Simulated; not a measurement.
# Sr2F2Ga2P2, a composed functional: a self-consistent calculation at fixed positions

Program: an electronic-structure code (development build), plane waves with its own PAW datasets. The cell is a known structure type with other elements put in, at an estimated volume. It was generated, and needn't be a real material.

## Input

Lengths are in Å, energies in eV and positions fractional. Keys for the starting density, mixing and convergence are left out.

```yaml
crystal:
  lattice:
    - [4.06103, 0.0, 0.0]
    - [0.0, 4.06103, 0.0]
    - [0.0, 0.0, 9.0773]
  atoms:
    - { symbol: Sr, position: [0.25, 0.25, 0.3424] }
    - { symbol: Sr, position: [0.75, 0.75, 0.6576] }
    - { symbol: F, position: [0.25, 0.75, 0.5] }
    - { symbol: F, position: [0.75, 0.25, 0.5] }
    - { symbol: Ga, position: [0.25, 0.75, 0.0] }
    - { symbol: Ga, position: [0.75, 0.25, 0.0] }
    - { symbol: P, position: [0.75, 0.75, 0.1642] }
    - { symbol: P, position: [0.25, 0.25, 0.8358] }
kpoints:
  mp_grid: { grid: [5, 5, 2], shift: [0.0, 0.0, 0.0] }
magnetization:
  spin_polarized: false
scf:
  occupations: { method: gaussian, width: 0.2272 }
  lower_state_search: "off"
hamiltonian:
  pseudopotentials: { kind: paw }
  xc:
    exchange: { pbe: { weight: 1.0, kappa: 0.921, mu: 0.2025 } }
    correlation: pbe
basis:
  ecutwfc: 420
```

## Result

- Free energy: -17752.7059 eV per cell, -2219.0882 eV per atom (its zero depends on the PAW datasets)
- Energy extrapolated to zero smearing: -17752.6453 eV per cell
- Valence electrons: 70
- k-points at the start of the run: 12
- Spin: not polarised

Electrons near each atom are the smooth valence density's integral over a sphere (radii in Å: Sr 1.40, F 0.96, Ga 1.40, P 1.39). The spheres may overlap, only waves up to 11 Å⁻¹ are summed, and the values aren't ionic charges.

| Atom | Electrons |
|---|---|
| Sr 1 | 8.04 |
| Sr 2 | 8.04 |
| F 3 | 6.72 |
| F 4 | 6.72 |
| Ga 5 | 12.15 |
| Ga 6 | 12.15 |
| P 7 | 4.56 |
| P 8 | 4.56 |

Long-wave Fourier components of the smooth valence density, as its integral over the cell times exp(-iG·r), in electrons:

| h k l | d, Å | Re | Im |
|---|---|---|---|
| 0 0 1 | 9.077 | 5.89 | 0.00 |
| 0 0 2 | 4.539 | 25.9 | 0.00 |
| 0 1 1 | 3.707 | -5.09 | 0.00 |
| 0 1 -1 | 3.707 | 5.09 | 0.00 |
| 1 0 1 | 3.707 | -5.09 | 0.00 |
| 1 0 -1 | 3.707 | 5.09 | 0.00 |
| 0 1 2 | 3.026 | 11.9 | 0.00 |
| 0 1 -2 | 3.026 | -11.9 | 0.00 |
| 1 0 2 | 3.026 | 11.9 | 0.00 |
| 1 0 -2 | 3.026 | -11.9 | 0.00 |
| 0 0 3 | 3.026 | 12.6 | 0.00 |
| 1 1 0 | 2.872 | 16.5 | 0.00 |
| 1 -1 0 | 2.872 | -16.5 | 0.00 |
| 1 1 1 | 2.738 | 9.87 | 0.00 |

This state isn't known to be the ground state.
